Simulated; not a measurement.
# InS2, PBE: a self-consistent calculation at fixed positions

Program: an electronic-structure code (development build), plane waves with its own PAW datasets. The cell is a known structure type with other elements put in, then strained and with its atoms displaced. It was generated, and needn't be a real material.

## Input

Lengths are in Å, energies in eV and positions fractional. Keys for the starting density, mixing and convergence are left out.

```yaml
crystal:
  lattice:
    - [3.63627, -0.011312, 0.030451]
    - [-1.827931, 3.231978, -0.003286]
    - [0.049017, 0.022192, 5.933984]
  atoms:
    - { symbol: In, position: [0.022861, 0.033478, 0.991343] }
    - { symbol: S, position: [0.355172, 0.608314, 0.261229] }
    - { symbol: S, position: [0.597504, 0.364285, 0.735249] }
kpoints:
  mp_grid: { grid: [6, 6, 3], shift: [0.5, 0.0, 0.5] }
magnetization:
  spin_polarized: false
scf:
  occupations: { method: fermi_dirac }
  lower_state_search: "off"
hamiltonian:
  pseudopotentials: { kind: paw }
  xc: pbe
basis:
  ecutwfc: 420
```

## Result

- Free energy: -7401.9737 eV per cell, -2467.3246 eV per atom (its zero depends on the PAW datasets)
- Energy extrapolated to zero smearing: -7401.9139 eV per cell
- Valence electrons: 25
- k-points at the start of the run: 54
- Spin: not polarised

Electrons near each atom are the smooth valence density's integral over a sphere (radii in Å: In 1.40, S 1.32). The spheres may overlap, only waves up to 11 Å⁻¹ are summed, and the values aren't ionic charges.

| Atom | Electrons |
|---|---|
| In 1 | 11.52 |
| S 2 | 5.15 |
| S 3 | 5.22 |

Long-wave Fourier components of the smooth valence density, as its integral over the cell times exp(-iG·r), in electrons:

| h k l | d, Å | Re | Im |
|---|---|---|---|
| 0 0 1 | 5.933 | 10.1 | 0.59 |
| 0 1 0 | 3.226 | 3.60 | -2.04 |
| 1 -1 0 | 3.176 | 8.12 | 0.53 |
| 1 0 0 | 3.159 | 3.68 | -1.73 |
| 0 0 2 | 2.967 | 2.33 | 0.70 |
| 0 1 1 | 2.843 | 10.5 | -0.78 |
| 0 1 -1 | 2.825 | 3.88 | -2.10 |
| 1 -1 1 | 2.813 | 11.6 | 1.20 |
| 1 0 1 | 2.810 | 4.16 | -1.12 |
| 1 -1 -1 | 2.788 | 2.56 | -0.15 |
| 1 0 -1 | 2.768 | 10.1 | -0.91 |
| 0 1 2 | 2.192 | 6.84 | -0.37 |
| 1 0 2 | 2.183 | 7.19 | 0.11 |
| 1 -1 2 | 2.180 | 5.00 | 0.93 |

This state isn't known to be the ground state.
